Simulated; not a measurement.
# FeF6Pb2K, r2SCAN +U: a self-consistent calculation at fixed positions

Program: an electronic-structure code (development build), plane waves with its own PAW datasets. The cell is a known structure type with other elements put in, then strained and with its atoms displaced. It was generated, and needn't be a real material.

## Input

Lengths are in Å, energies in eV and positions fractional. Keys for the starting density, mixing and convergence are left out.

```yaml
crystal:
  lattice:
    - [0.125793, 4.297522, 4.358561]
    - [4.413199, 0.038753, 4.445602]
    - [4.377334, 4.348698, 0.074618]
  atoms:
    - { symbol: Fe, position: [0.011481, 0.055984, 0.968637] }
    - { symbol: F, position: [0.740816, 0.266657, 0.223319] }
    - { symbol: F, position: [0.19114, 0.797146, 0.163193] }
    - { symbol: F, position: [0.208004, 0.788924, 0.791854] }
    - { symbol: F, position: [0.794654, 0.21262, 0.803632] }
    - { symbol: F, position: [0.187109, 0.244992, 0.774098] }
    - { symbol: F, position: [0.724398, 0.786756, 0.246985] }
    - { symbol: Pb, position: [0.268377, 0.230681, 0.248324] }
    - { symbol: Pb, position: [0.759703, 0.779631, 0.732874] }
    - { symbol: K, position: [0.539262, 0.487301, 0.471162] }
kpoints:
  mp_grid: { grid: [4, 4, 4], shift: [0.5, 0.0, 0.5] }
magnetization:
  spin_polarized: true
scf:
  occupations: { method: fermi_dirac }
hamiltonian:
  pseudopotentials: { kind: paw }
  xc: r2scan
  hubbard:
    projectors: all-electron-ortho-atomic
    sites: [{ species: Fe, l: d, u_eff: 5.45 }]
    double_counting: amf
total_charge: 2
basis:
  ecutwfc: 500
```

## Result

- Free energy: -34748.5517 eV per cell, -3474.8552 eV per atom (its zero depends on the PAW datasets)
- Energy extrapolated to zero smearing: -34748.5517 eV per cell
- Valence electrons: 93
- k-points at the start of the run: 32
- Spin: collinear
- Total spin moment of the cell: about 1.0 μB

Electrons near each atom are the smooth valence density's integral over a sphere (radii in Å: Fe 1.40, F 0.96, Pb 1.40, K 1.40). The spheres may overlap, only waves up to 11 Å⁻¹ are summed, and the values aren't ionic charges. The spin moments are the program's own, from other spheres that don't overlap.

| Atom | Electrons | Spin moment, μB |
|---|---|---|
| Fe 1 | 18.38 | 0.69 |
| F 2 | 6.72 | 0.01 |
| F 3 | 6.81 | 0.05 |
| F 4 | 6.68 | -0.01 |
| F 5 | 6.82 | 0.04 |
| F 6 | 6.88 | 0.05 |
| F 7 | 6.66 | 0.00 |
| Pb 8 | 11.46 | 0.00 |
| Pb 9 | 11.45 | 0.00 |
| K 10 | 8.13 | 0.00 |

Eigenvalues of the Hubbard occupation matrices (spin up; spin down):

- Fe 1 3d: 0.13 0.23 0.99 0.99 0.99; 0.12 0.15 0.28 0.99 0.99

Long-wave Fourier components of the smooth valence density, as its integral over the cell times exp(-iG·r), in electrons:

| h k l | d, Å | Re | Im |
|---|---|---|---|
| 1 1 1 | 5.095 | 15.2 | -2.07 |
| 0 1 0 | 5.034 | 14.9 | -5.63 |
| 0 0 1 | 4.981 | 14.7 | 1.61 |
| 1 0 0 | 4.902 | 13.0 | 1.65 |
| 1 1 0 | 4.362 | 12.5 | -6.31 |
| 0 1 1 | 4.329 | 12.9 | 0.67 |
| 1 0 1 | 4.303 | 16.1 | 4.47 |
| 1 2 1 | 3.132 | 19.2 | -3.78 |
| 1 1 2 | 3.084 | 26.0 | 0.81 |
| 0 1 -1 | 3.069 | 21.2 | -7.65 |
| 2 1 1 | 3.058 | 24.4 | -10.9 |
| 1 -1 0 | 3.021 | 21.0 | 0.49 |
| 1 0 -1 | 3.017 | 20.6 | -13.7 |
| 2 2 1 | 2.655 | 9.47 | -6.78 |

This state isn't known to be the ground state.
